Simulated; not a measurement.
# Eu3ScBi2, r2SCAN: a self-consistent calculation at fixed positions

Program: an electronic-structure code (development build), plane waves with its own PAW datasets. The cell is a known structure type with other elements put in, at an estimated volume. It was generated, and needn't be a real material.

## Input

Lengths are in Å, energies in eV and positions fractional. Keys for the starting density, mixing and convergence are left out.

```yaml
crystal:
  lattice:
    - [2.59510461, 4.49484811, 0.0]
    - [-2.59510461, 4.49484811, 0.0]
    - [0.0, 0.0, 8.26816889]
  atoms:
    - { symbol: Eu, position: [0.3333, 0.3334, 0.644], spin: 7.0 }
    - { symbol: Eu, position: [0.6667, 0.6666, 0.356], spin: 7.0 }
    - { symbol: Eu, position: [0.0, 0.0, 0.5], spin: 7.0 }
    - { symbol: Sc, position: [0.0, 0.0, 0.0] }
    - { symbol: Bi, position: [0.3333, 0.3334, 0.25219] }
    - { symbol: Bi, position: [0.6667, 0.6666, 0.74781] }
kpoints:
  mp_grid: { grid: [4, 4, 2], shift: [0.0, 0.0, 0.5] }
magnetization:
  spin_polarized: true
scf:
  occupations: { method: fermi_dirac, width: 0.0278 }
hamiltonian:
  pseudopotentials: { kind: paw }
  xc: r2scan
basis:
  ecutwfc: 500
```

## Result

- Free energy: -53305.4248 eV per cell, -8884.2375 eV per atom (its zero depends on the PAW datasets)
- Energy extrapolated to zero smearing: -53305.4183 eV per cell
- Valence electrons: 92
- k-points at the start of the run: 10
- Spin: collinear
- Total spin moment of the cell: about 24.0 μB

Electrons near each atom are the smooth valence density's integral over a sphere (radii in Å: Eu 1.40, Sc 1.40, Bi 1.40). The spheres may overlap, only waves up to 11 Å⁻¹ are summed, and the values aren't ionic charges. The spin moments are the program's own, from other spheres that don't overlap.

| Atom | Electrons | Spin moment, μB |
|---|---|---|
| Eu 1 | 14.99 | 7.04 |
| Eu 2 | 14.99 | 7.04 |
| Eu 3 | 14.99 | 7.25 |
| Sc 4 | 9.21 | 1.03 |
| Bi 5 | 13.02 | -0.11 |
| Bi 6 | 13.02 | -0.11 |

Long-wave Fourier components of the smooth valence density, as its integral over the cell times exp(-iG·r), in electrons:

| h k l | d, Å | Re | Im |
|---|---|---|---|
| 0 0 1 | 8.268 | -25.1 | 0.00 |
| 0 1 0 | 4.495 | -3.00 | 0.00 |
| 1 1 0 | 4.495 | -2.98 | 0.00 |
| 1 0 0 | 4.495 | -2.98 | 0.00 |
| 0 0 2 | 4.134 | -6.69 | 0.00 |
| 0 1 1 | 3.949 | 1.74 | 0.00 |
| 0 1 -1 | 3.949 | 4.70 | 0.00 |
| 1 0 1 | 3.949 | 1.73 | 0.00 |
| 1 0 -1 | 3.949 | 4.69 | 0.00 |
| 1 1 1 | 3.949 | 4.69 | 0.00 |
| 1 1 -1 | 3.949 | 1.73 | 0.00 |
| 0 1 2 | 3.043 | 10.3 | 0.00 |
| 0 1 -2 | 3.043 | 42.7 | 0.00 |
| 1 1 2 | 3.043 | 42.7 | 0.00 |

This state isn't known to be the ground state.
